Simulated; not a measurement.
# Br6Au2, a composed functional: a self-consistent calculation at fixed positions

Program: an electronic-structure code (development build), plane waves with its own PAW datasets. The cell is a known structure type with other elements put in, then strained and with its atoms displaced. It was generated, and needn't be a real material.

## Input

Lengths are in Å, energies in eV and positions fractional. Keys for the starting density, mixing and convergence are left out.

```yaml
crystal:
  lattice:
    - [3.552685, 6.02523, 0.055693]
    - [3.554977, -6.026556, -0.010116]
    - [2.331264, -0.034102, -6.314547]
  atoms:
    - { symbol: Br, position: [0.226119, 0.218284, 0.782504] }
    - { symbol: Br, position: [0.855529, 0.876623, 0.200216] }
    - { symbol: Br, position: [0.98685, 0.673055, 0.702808] }
    - { symbol: Br, position: [0.313612, 0.986664, 0.268902] }
    - { symbol: Br, position: [0.045764, 0.43543, 0.252864] }
    - { symbol: Br, position: [0.539886, 0.943692, 0.785171] }
    - { symbol: Au, position: [0.202208, 0.870545, 0.998453] }
    - { symbol: Au, position: [0.810709, 0.160659, 0.067549] }
kpoints:
  mp_grid: { grid: [3, 3, 3], shift: [0.0, 0.0, 0.5] }
magnetization:
  spin_polarized: false
scf:
  occupations: { method: fermi_dirac }
  lower_state_search: "off"
hamiltonian:
  pseudopotentials: { kind: paw }
  xc: { exchange: { rpw86: 0.56, slater: 0.44 }, correlation: lyp }
total_charge: 1
basis:
  ecutwfc: 420
```

## Result

- Free energy: -42501.2002 eV per cell, -5312.6500 eV per atom (its zero depends on the PAW datasets)
- Energy extrapolated to zero smearing: -42501.0770 eV per cell
- Valence electrons: 79
- k-points at the start of the run: 14
- Spin: not polarised

Electrons near each atom are the smooth valence density's integral over a sphere (radii in Å: Br 1.40, Au 1.40). The spheres may overlap, only waves up to 11 Å⁻¹ are summed, and the values aren't ionic charges.

| Atom | Electrons |
|---|---|
| Br 1 | 5.90 |
| Br 2 | 6.22 |
| Br 3 | 5.78 |
| Br 4 | 6.13 |
| Br 5 | 5.89 |
| Br 6 | 6.02 |
| Au 7 | 18.03 |
| Au 8 | 17.76 |

Long-wave Fourier components of the smooth valence density, as its integral over the cell times exp(-iG·r), in electrons:

| h k l | d, Å | Re | Im |
|---|---|---|---|
| 0 0 1 | 6.329 | 33.6 | -6.78 |
| 1 -1 0 | 6.026 | -20.2 | -3.80 |
| 1 0 0 | 5.853 | 18.3 | -6.27 |
| 0 1 0 | 5.837 | 27.7 | 1.41 |
| 0 1 1 | 5.134 | 15.9 | -5.34 |
| 1 0 1 | 5.107 | 15.7 | -8.13 |
| 1 -1 -1 | 4.388 | -19.1 | -3.44 |
| 1 -1 1 | 4.341 | -6.44 | 4.43 |
| 1 0 -1 | 3.781 | 1.50 | 5.17 |
| 0 1 -1 | 3.761 | 22.3 | 1.92 |
| 1 1 1 | 3.485 | 21.6 | -12.0 |
| 2 -1 0 | 3.448 | -25.8 | -1.26 |
| 1 -2 0 | 3.438 | -26.0 | -3.09 |
| 1 1 0 | 3.342 | 10.9 | -2.27 |

This state isn't known to be the ground state.
